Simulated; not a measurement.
# F4P2N2SnPd2Tb, PBE: a self-consistent calculation at fixed positions

Program: an electronic-structure code (development build), plane waves with its own PAW datasets. The cell is a stack of two films. It was generated, and needn't be a real material.

## Input

Lengths are in Å, energies in eV and positions fractional. Keys for the starting density, mixing and convergence are left out.

```yaml
crystal:
  lattice:
    - [4.966778, 0.070905, 0.090358]
    - [2.281661, -4.458034, 0.050884]
    - [0.173604, -0.017965, 9.413863]
  atoms:
    - { symbol: F, position: [0.267889, 0.130224, 0.43644] }
    - { symbol: F, position: [0.643671, 0.285396, 0.148843] }
    - { symbol: F, position: [0.042708, 0.907835, 0.43205] }
    - { symbol: F, position: [0.898525, 0.556804, 0.157356] }
    - { symbol: P, position: [0.315494, 0.846944, 0.481774] }
    - { symbol: P, position: [0.610227, 0.58324, 0.19497] }
    - { symbol: "N", position: [0.522675, 0.652774, 0.35861] }
    - { symbol: "N", position: [0.380075, 0.811951, 0.075947] }
    - { symbol: Sn, position: [0.437591, 0.656902, 0.734575] }
    - { symbol: Pd, position: [0.713989, 0.017562, 0.819108] }
    - { symbol: Pd, position: [0.08676, 0.333868, 0.649678] }
    - { symbol: Tb, position: [0.071451, 0.337263, 0.915781] }
kpoints:
  mp_grid: { grid: [4, 4, 2], shift: [0.0, 0.5, 0.0] }
magnetization:
  spin_polarized: false
scf:
  occupations: { method: fermi_dirac }
  lower_state_search: "off"
hamiltonian:
  pseudopotentials: { kind: paw }
  xc: pbe
basis:
  ecutwfc: 420
```

## Result

- Free energy: -35417.4514 eV per cell, -2951.4543 eV per atom (its zero depends on the PAW datasets)
- Energy extrapolated to zero smearing: -35416.9726 eV per cell
- Valence electrons: 117
- k-points at the start of the run: 16
- Spin: not polarised

Electrons near each atom are the smooth valence density's integral over a sphere (radii in Å: F 0.96, P 1.39, N 1.02, Sn 1.40, Pd 1.40, Tb 1.40). The spheres may overlap, only waves up to 11 Å⁻¹ are summed, and the values aren't ionic charges.

| Atom | Electrons |
|---|---|
| F 1 | 7.04 |
| F 2 | 6.89 |
| F 3 | 7.07 |
| F 4 | 6.98 |
| P 5 | 11.13 |
| P 6 | 10.30 |
| N 7 | 5.44 |
| N 8 | 4.82 |
| Sn 9 | 12.22 |
| Pd 10 | 17.13 |
| Pd 11 | 17.27 |
| Tb 12 | 16.89 |

Long-wave Fourier components of the smooth valence density, as its integral over the cell times exp(-iG·r), in electrons:

| h k l | d, Å | Re | Im |
|---|---|---|---|
| 0 0 1 | 9.409 | 4.89 | 24.2 |
| 0 0 2 | 4.705 | -11.2 | 5.07 |
| 0 1 0 | 4.490 | -5.55 | -11.4 |
| 1 0 0 | 4.452 | 8.11 | -6.21 |
| 1 1 0 | 4.234 | -11.2 | -19.6 |
| 1 0 1 | 4.073 | 3.96 | 24.4 |
| 0 1 1 | 4.059 | 4.29 | -3.54 |
| 0 1 -1 | 4.045 | -18.8 | -9.08 |
| 1 0 -1 | 3.977 | -5.13 | 9.34 |
| 1 1 1 | 3.911 | -10.7 | -5.94 |
| 1 1 -1 | 3.814 | -1.18 | 18.1 |
| 1 0 2 | 3.285 | 13.2 | -15.6 |
| 0 1 2 | 3.256 | 5.99 | 15.0 |
| 0 1 -2 | 3.241 | 8.42 | -26.4 |

This state isn't known to be the ground state.
